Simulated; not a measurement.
# Se8Ho4Cu2K2, PBE: a self-consistent calculation at fixed positions

Program: an electronic-structure code (development build), plane waves with its own PAW datasets. The cell matches entry 1532426 of the Crystallography Open Database, at 0.978 times its volume per atom.

## Input

Lengths are in Å, energies in eV and positions fractional. Keys for the starting density, mixing and convergence are left out.

```yaml
crystal:
  lattice:
    - [4.059363, 0.0, 0.0]
    - [2.029682, -6.862706, 0.0]
    - [0.0, 0.0, -14.127377]
  atoms:
    - { symbol: Se, position: [0.4365, 0.127, 0.75] }
    - { symbol: Se, position: [0.5635, 0.873, 0.25] }
    - { symbol: Se, position: [0.0, 0.0, 0.0] }
    - { symbol: Se, position: [0.0, 0.0, 0.5] }
    - { symbol: Se, position: [0.734, 0.532, 0.8887] }
    - { symbol: Se, position: [0.266, 0.468, 0.3887] }
    - { symbol: Se, position: [0.266, 0.468, 0.1113] }
    - { symbol: Se, position: [0.734, 0.532, 0.6113] }
    - { symbol: Ho, position: [0.63424, 0.73152, 0.06436] }
    - { symbol: Ho, position: [0.36576, 0.26848, 0.56436] }
    - { symbol: Ho, position: [0.36576, 0.26848, 0.93564] }
    - { symbol: Ho, position: [0.63424, 0.73152, 0.43564] }
    - { symbol: Cu, position: [0.8397, 0.3206, 0.75] }
    - { symbol: Cu, position: [0.1603, 0.6794, 0.25] }
    - { symbol: K, position: [0.1129, 0.7742, 0.75] }
    - { symbol: K, position: [0.8871, 0.2258, 0.25] }
kpoints:
  mp_grid: { grid: [5, 3, 2], shift: [0.5, 0.5, 0.0] }
magnetization:
  spin_polarized: false
scf:
  occupations: { method: fermi_dirac }
  lower_state_search: "off"
hamiltonian:
  pseudopotentials: { kind: paw }
  xc: pbe
basis:
  ecutwfc: 420
```

## Result

- Free energy: -105368.7590 eV per cell, -6585.5474 eV per atom (its zero depends on the PAW datasets)
- Energy extrapolated to zero smearing: -105367.4006 eV per cell
- Valence electrons: 268
- k-points at the start of the run: 16
- Spin: not polarised

Electrons near each atom are the smooth valence density's integral over a sphere (radii in Å: Se 1.40, Ho 1.40, Cu 1.40, K 1.40). The spheres may overlap, only waves up to 11 Å⁻¹ are summed, and the values aren't ionic charges.

| Atom | Electrons |
|---|---|
| Se 1 | 15.18 |
| Se 2 | 15.18 |
| Se 3 | 15.08 |
| Se 4 | 15.08 |
| Se 5 | 15.16 |
| Se 6 | 15.16 |
| Se 7 | 15.16 |
| Se 8 | 15.16 |
| Ho 9 | 18.94 |
| Ho 10 | 18.94 |
| Ho 11 | 18.94 |
| Ho 12 | 18.94 |
| Cu 13 | 18.63 |
| Cu 14 | 18.63 |
| K 15 | 7.89 |
| K 16 | 7.89 |

Long-wave Fourier components of the smooth valence density, as its integral over the cell times exp(-iG·r), in electrons:

| h k l | d, Å | Re | Im |
|---|---|---|---|
| 0 0 2 | 7.064 | 11.0 | 0.00 |
| 0 1 0 | 6.863 | -29.5 | 0.00 |
| 0 1 1 | 6.173 | 59.1 | 0.00 |
| 0 1 -1 | 6.173 | -59.1 | 0.00 |
| 0 1 2 | 4.922 | 6.03 | 0.00 |
| 0 1 -2 | 4.922 | 6.03 | 0.00 |
| 1 1 0 | 3.893 | -18.3 | 0.00 |
| 1 0 0 | 3.893 | -18.3 | 0.00 |
| 0 1 3 | 3.883 | 14.9 | 0.00 |
| 0 1 -3 | 3.883 | -14.9 | 0.00 |
| 1 0 1 | 3.753 | -22.9 | 0.00 |
| 1 0 -1 | 3.753 | 22.9 | 0.00 |
| 1 1 1 | 3.753 | 22.9 | 0.00 |
| 1 1 -1 | 3.753 | -22.9 | 0.00 |

This state isn't known to be the ground state.
